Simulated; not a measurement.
# Er11B22, a composed functional: a self-consistent calculation at fixed positions

Program: an electronic-structure code (development build), plane waves with its own PAW datasets. The cell is a slab in vacuum. It was generated, and needn't be a real material.

## Input

Lengths are in Å, energies in eV and positions fractional. Keys for the starting density, mixing and convergence are left out.

```yaml
crystal:
  lattice:
    - [5.088861, 0.0, 0.0]
    - [1.234582, 3.132237, 0.0]
    - [0.0, 0.0, 32.332946]
  atoms:
    - { symbol: Er, position: [0.82026, 0.88303, 0.041315] }
    - { symbol: Er, position: [0.446002, 0.576581, 0.103169] }
    - { symbol: Er, position: [0.068801, 0.265299, 0.171836] }
    - { symbol: Er, position: [0.681395, 0.935838, 0.241582] }
    - { symbol: Er, position: [0.361867, 0.660385, 0.312121] }
    - { symbol: Er, position: [0.906506, 0.32497, 0.378961] }
    - { symbol: Er, position: [0.597037, 0.030573, 0.454517] }
    - { symbol: Er, position: [0.186664, 0.691432, 0.510984] }
    - { symbol: Er, position: [0.853084, 0.523183, 0.593753] }
    - { symbol: Er, position: [0.458288, 0.149404, 0.650623] }
    - { symbol: Er, position: [0.082304, 0.83198, 0.733799] }
    - { symbol: B, position: [0.27404, 0.118207, 0.050738] }
    - { symbol: B, position: [0.865748, 0.802733, 0.111105] }
    - { symbol: B, position: [0.50279, 0.561699, 0.181606] }
    - { symbol: B, position: [0.136742, 0.156222, 0.256608] }
    - { symbol: B, position: [0.797298, 0.954853, 0.325842] }
    - { symbol: B, position: [0.407031, 0.664815, 0.390695] }
    - { symbol: B, position: [0.992641, 0.300859, 0.466235] }
    - { symbol: B, position: [0.658158, 0.987597, 0.531169] }
    - { symbol: B, position: [0.273998, 0.6738, 0.60199] }
    - { symbol: B, position: [0.883087, 0.439128, 0.669724] }
    - { symbol: B, position: [0.501888, 0.145809, 0.736056] }
    - { symbol: B, position: [0.400794, 0.540663, 0.016874] }
    - { symbol: B, position: [0.956991, 0.218688, 0.092715] }
    - { symbol: B, position: [0.642155, 0.902012, 0.166375] }
    - { symbol: B, position: [0.271999, 0.662128, 0.223453] }
    - { symbol: B, position: [0.887825, 0.26217, 0.299431] }
    - { symbol: B, position: [0.531989, 0.0803, 0.367815] }
    - { symbol: B, position: [0.148324, 0.750427, 0.433268] }
    - { symbol: B, position: [0.751676, 0.520648, 0.509081] }
    - { symbol: B, position: [0.428684, 0.08564, 0.579999] }
    - { symbol: B, position: [0.067395, 0.833836, 0.653532] }
    - { symbol: B, position: [0.629124, 0.494889, 0.713744] }
kpoints:
  mp_grid: { grid: [4, 6, 1], shift: [0.5, 0.0, 0.0] }
magnetization:
  spin_polarized: false
scf:
  occupations: { method: gaussian, width: 0.2501 }
  lower_state_search: "off"
hamiltonian:
  pseudopotentials: { kind: paw }
  xc: { exchange: { rpbe: 0.83, b88: 0.17 }, correlation: pbe }
basis:
  ecutwfc: 420
```

## Result

- Free energy: -136566.0828 eV per cell, -4138.3661 eV per atom (its zero depends on the PAW datasets)
- Energy extrapolated to zero smearing: -136563.5269 eV per cell
- Valence electrons: 308
- k-points at the start of the run: 12
- Spin: not polarised

Electrons near each atom are the smooth valence density's integral over a sphere (radii in Å: Er 1.40, B 1.15). The spheres may overlap, only waves up to 11 Å⁻¹ are summed, and the values aren't ionic charges.

| Atom | Electrons |
|---|---|
| Er 1 | 20.32 |
| Er 2 | 20.33 |
| Er 3 | 20.26 |
| Er 4 | 20.24 |
| Er 5 | 20.28 |
| Er 6 | 20.38 |
| Er 7 | 20.31 |
| Er 8 | 20.31 |
| Er 9 | 20.34 |
| Er 10 | 20.42 |
| Er 11 | 20.08 |
| B 12 | 2.70 |
| B 13 | 3.06 |
| B 14 | 3.20 |
| B 15 | 2.86 |
| B 16 | 3.25 |
| B 17 | 2.94 |
| B 18 | 2.96 |
| B 19 | 3.05 |
| B 20 | 2.95 |
| B 21 | 2.86 |
| B 22 | 2.72 |
| B 23 | 2.38 |
| B 24 | 3.11 |
| B 25 | 3.03 |
| B 26 | 2.93 |
| B 27 | 3.21 |
| B 28 | 3.01 |
| B 29 | 2.78 |
| B 30 | 3.17 |
| B 31 | 2.93 |
| B 32 | 2.90 |
| B 33 | 2.89 |

Long-wave Fourier components of the smooth valence density, as its integral over the cell times exp(-iG·r), in electrons:

| h k l | d, Å | Re | Im |
|---|---|---|---|
| 0 0 1 | 32.333 | -63.7 | -60.8 |
| 0 0 2 | 16.166 | -4.67 | -65.0 |
| 0 0 3 | 10.778 | 17.5 | -29.8 |
| 0 0 4 | 8.083 | 1.27 | -3.82 |
| 0 0 5 | 6.467 | -14.5 | -13.9 |
| 0 0 6 | 5.389 | -5.04 | -8.08 |
| 1 0 0 | 4.734 | 1.15 | 11.0 |
| 1 0 1 | 4.684 | 13.8 | 14.0 |
| 1 0 -1 | 4.684 | -11.9 | -9.28 |
| 0 0 7 | 4.619 | -15.1 | -34.5 |
| 1 0 2 | 4.543 | -4.01 | 16.8 |
| 1 0 -2 | 4.543 | 2.37 | 15.3 |
| 1 0 3 | 4.335 | -13.5 | 6.14 |
| 1 0 -3 | 4.335 | -6.48 | 21.4 |

This state isn't known to be the ground state.
